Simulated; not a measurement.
# GeCu2Se4Cd, PBE with spin-orbit coupling: a self-consistent calculation at fixed positions

Program: an electronic-structure code (development build), plane waves with its own PAW datasets. The cell is a crystal's, with a point defect. It was generated, and needn't be a real material.

## Input

Lengths are in Å, energies in eV and positions fractional. Keys for the starting density, mixing and convergence are left out.

```yaml
crystal:
  lattice:
    - [0.048578, 5.84989, 0.205451]
    - [5.831604, 0.048578, 0.047338]
    - [2.894577, 2.751702, -5.398433]
  atoms:
    - { symbol: Ge, position: [0.486701, 0.536643, 0.984265] }
    - { symbol: Cu, position: [0.246642, 0.731673, 0.526604] }
    - { symbol: Se, position: [0.757605, 0.222899, 0.504974] }
    - { symbol: Se, position: [0.390503, 0.408935, 0.713347] }
    - { symbol: Se, position: [0.575648, 0.146074, 0.269033] }
    - { symbol: Cu, position: [0.877239, 0.834846, 0.743645] }
    - { symbol: Se, position: [0.183384, 0.599426, 0.234791] }
    - { symbol: Cd, position: [0.003201, 0.955115, 0.009361] }
kpoints:
  mp_grid: { grid: [4, 4, 3], shift: [0.5, 0.5, 0.5] }
magnetization:
  noncollinear: true
  spin_orbit: true
scf:
  occupations: { method: fermi_dirac }
hamiltonian:
  pseudopotentials: { kind: paw_fr }
  xc: pbe
basis:
  ecutwfc: 420
```

## Result

- Free energy: -47677.6612 eV per cell, -5959.7077 eV per atom (its zero depends on the PAW datasets)
- Energy extrapolated to zero smearing: -47677.5837 eV per cell
- Valence electrons: 136
- k-points at the start of the run: 24
- Spin: spinor wavefunctions, with every site's spin moment under 0.01 μB

Electrons near each atom are the smooth valence density's integral over a sphere (radii in Å: Ge 1.40, Cu 1.40, Se 1.40, Cd 1.40). The spheres may overlap, only waves up to 11 Å⁻¹ are summed, and the values aren't ionic charges.

| Atom | Electrons |
|---|---|
| Ge 1 | 13.33 |
| Cu 2 | 18.73 |
| Se 3 | 14.97 |
| Se 4 | 15.21 |
| Se 5 | 15.02 |
| Cu 6 | 18.55 |
| Se 7 | 15.38 |
| Cd 8 | 18.73 |

Long-wave Fourier components of the smooth valence density, as its integral over the cell times exp(-iG·r), in electrons:

| h k l | d, Å | Re | Im |
|---|---|---|---|
| 0 0 1 | 5.514 | -5.73 | 6.75 |
| 1 0 0 | 5.317 | 1.24 | -7.90 |
| 0 1 0 | 5.188 | -0.54 | 15.5 |
| 0 1 1 | 5.122 | -8.15 | 5.33 |
| 1 0 1 | 5.016 | 0.88 | 7.93 |
| 1 1 1 | 4.158 | -5.28 | -2.11 |
| 1 -1 0 | 4.093 | 2.92 | 1.21 |
| 1 1 0 | 3.422 | 51.3 | 54.8 |
| 1 -1 -1 | 3.349 | 43.8 | -47.7 |
| 1 -1 1 | 3.228 | 48.4 | 38.8 |
| 1 1 2 | 3.226 | 55.5 | -48.0 |
| 1 0 -1 | 3.215 | 12.9 | -3.81 |
| 0 1 -1 | 3.131 | 15.0 | 6.32 |
| 0 1 2 | 3.088 | 13.0 | 7.69 |

This state isn't known to be the ground state.
